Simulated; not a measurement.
# CH2, PBE0: a self-consistent calculation at fixed positions

Program: an electronic-structure code (development build), plane waves with its own PAW datasets. The system is an isolated atom, molecule or cluster in a periodic box.

## Input

Lengths are in Å, energies in eV and positions fractional. Keys for the starting density, mixing and convergence are left out.

```yaml
crystal:
  lattice:
    - [10.364021, 0.0, 0.0]
    - [0.0, 10.344947, 0.0]
    - [0.0, 0.0, 11.111328]
  atoms:
    - { symbol: C, position: [0.501083329, 0.455896513, 0.473429191], spin: 2.0 }
    - { symbol: H, position: [0.520282319, 0.483305376, 0.566580022], spin: 0.0 }
    - { symbol: H, position: [0.479717681, 0.544103487, 0.433419978], spin: 0.0 }
kpoints:
  mp_grid: { grid: [1, 1, 1], shift: [0, 0, 0] }
magnetization:
  spin_polarized: true
scf:
  occupations: { method: fermi_dirac }
hamiltonian:
  pseudopotentials: { kind: paw }
  xc: pbe0
basis:
  ecutwfc: 420
```

## Result

- Free energy: -278.4918 eV per cell, -92.8306 eV per atom (its zero depends on the PAW datasets)
- Valence electrons: 6
- k-points at the start of the run: 1
- Spin: collinear, with every site's spin moment under 0.01 μB

Electrons near each atom are the smooth valence density's integral over a sphere (radii in Å: C 1.06, H 0.66). The spheres may overlap, only waves up to 11 Å⁻¹ are summed, and the values aren't ionic charges.

| Atom | Electrons |
|---|---|
| C 1 | 3.80 |
| H 2 | 0.88 |
| H 3 | 0.95 |

Long-wave Fourier components of the smooth valence density, as its integral over the cell times exp(-iG·r), in electrons:

| h k l | d, Å | Re | Im |
|---|---|---|---|
| 0 0 1 | 11.111 | -5.54 | -0.69 |
| 1 0 0 | 10.364 | -5.73 | 0.03 |
| 0 1 0 | 10.345 | -5.49 | -1.01 |
| 1 0 1 | 7.579 | 5.20 | 0.62 |
| 1 0 -1 | 7.579 | 5.38 | -0.69 |
| 0 1 1 | 7.571 | 5.00 | 1.56 |
| 0 1 -1 | 7.571 | 5.15 | 0.34 |
| 1 1 0 | 7.322 | 5.30 | 0.93 |
| 1 -1 0 | 7.322 | 5.19 | -0.98 |
| 1 1 1 | 6.114 | -4.74 | -1.46 |
| 1 1 -1 | 6.114 | -5.05 | -0.28 |
| 1 -1 1 | 6.114 | -4.78 | 0.35 |
| 1 -1 -1 | 6.114 | -4.82 | 1.50 |
| 0 0 2 | 5.556 | 4.35 | 1.17 |

This state isn't known to be the ground state.
